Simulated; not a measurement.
# YSi2Rh2Co5Tb, a composed functional: a self-consistent calculation at fixed positions

Program: an electronic-structure code (development build), plane waves with its own PAW datasets. The cell is a stack of two films. It was generated, and needn't be a real material.

## Input

Lengths are in Å, energies in eV and positions fractional. Keys for the starting density, mixing and convergence are left out.

```yaml
crystal:
  lattice:
    - [4.482805, 0.016678, 0.063388]
    - [-2.259305, -4.768559, -0.057572]
    - [0.119595, 0.04548, 8.438356]
  atoms:
    - { symbol: "Y", position: [0.937839, 0.816002, 0.214672] }
    - { symbol: Si, position: [0.679088, 0.190115, 0.058526] }
    - { symbol: Si, position: [0.298228, 0.494426, 0.377721] }
    - { symbol: Rh, position: [0.224282, 0.399259, 0.108995] }
    - { symbol: Rh, position: [0.673271, 0.253872, 0.318062] }
    - { symbol: Co, position: [0.361524, 0.87473, 0.840571] }
    - { symbol: Co, position: [0.06469, 0.247629, 0.826752] }
    - { symbol: Co, position: [0.732341, 0.053637, 0.61712] }
    - { symbol: Co, position: [0.199506, 0.048059, 0.634221] }
    - { symbol: Co, position: [0.176152, 0.522498, 0.629751] }
    - { symbol: Tb, position: [0.708122, 0.55031, 0.842948] }
kpoints:
  mp_grid: { grid: [5, 4, 2], shift: [0.0, 0.5, 0.5] }
magnetization:
  spin_polarized: false
scf:
  occupations: { method: fermi_dirac, width: 0.0105 }
  lower_state_search: standard
hamiltonian:
  pseudopotentials: { kind: paw }
  xc: { exchange: r2scan, correlation: pbesol }
basis:
  ecutwfc: 500
```

## Result

- Free energy: -53634.7204 eV per cell, -4875.8837 eV per atom (its zero depends on the PAW datasets)
- Energy extrapolated to zero smearing: -53634.7187 eV per cell
- Valence electrons: 157
- k-points at the start of the run: 20
- Spin: not polarised

Electrons near each atom are the smooth valence density's integral over a sphere (radii in Å: Y 1.40, Si 1.40, Rh 1.40, Co 1.39, Tb 1.40). The spheres may overlap, only waves up to 11 Å⁻¹ are summed, and the values aren't ionic charges.

| Atom | Electrons |
|---|---|
| Y 1 | 8.82 |
| Si 2 | 4.01 |
| Si 3 | 3.61 |
| Rh 4 | 16.62 |
| Rh 5 | 16.43 |
| Co 6 | 16.81 |
| Co 7 | 17.32 |
| Co 8 | 16.90 |
| Co 9 | 17.09 |
| Co 10 | 17.06 |
| Tb 11 | 17.05 |

Long-wave Fourier components of the smooth valence density, as its integral over the cell times exp(-iG·r), in electrons:

| h k l | d, Å | Re | Im |
|---|---|---|---|
| 0 0 1 | 8.435 | 0.57 | 40.1 |
| 0 1 0 | 4.760 | -0.21 | -24.6 |
| 0 0 2 | 4.218 | -32.1 | -10.4 |
| 0 1 -1 | 4.165 | -10.5 | -6.69 |
| 0 1 1 | 4.127 | -22.6 | 17.2 |
| 1 -1 0 | 4.066 | -8.71 | 15.4 |
| 1 0 0 | 4.043 | 10.5 | -14.0 |
| 1 -1 1 | 3.707 | 0.67 | -3.83 |
| 1 0 1 | 3.676 | 14.8 | 1.31 |
| 1 -1 -1 | 3.620 | 22.2 | 0.62 |
| 1 0 -1 | 3.617 | -18.6 | -11.5 |
| 0 1 -2 | 3.174 | 1.70 | 10.2 |
| 0 1 2 | 3.140 | -6.35 | -4.81 |
| 1 -1 2 | 2.972 | 24.4 | -0.62 |

This state isn't known to be the ground state.
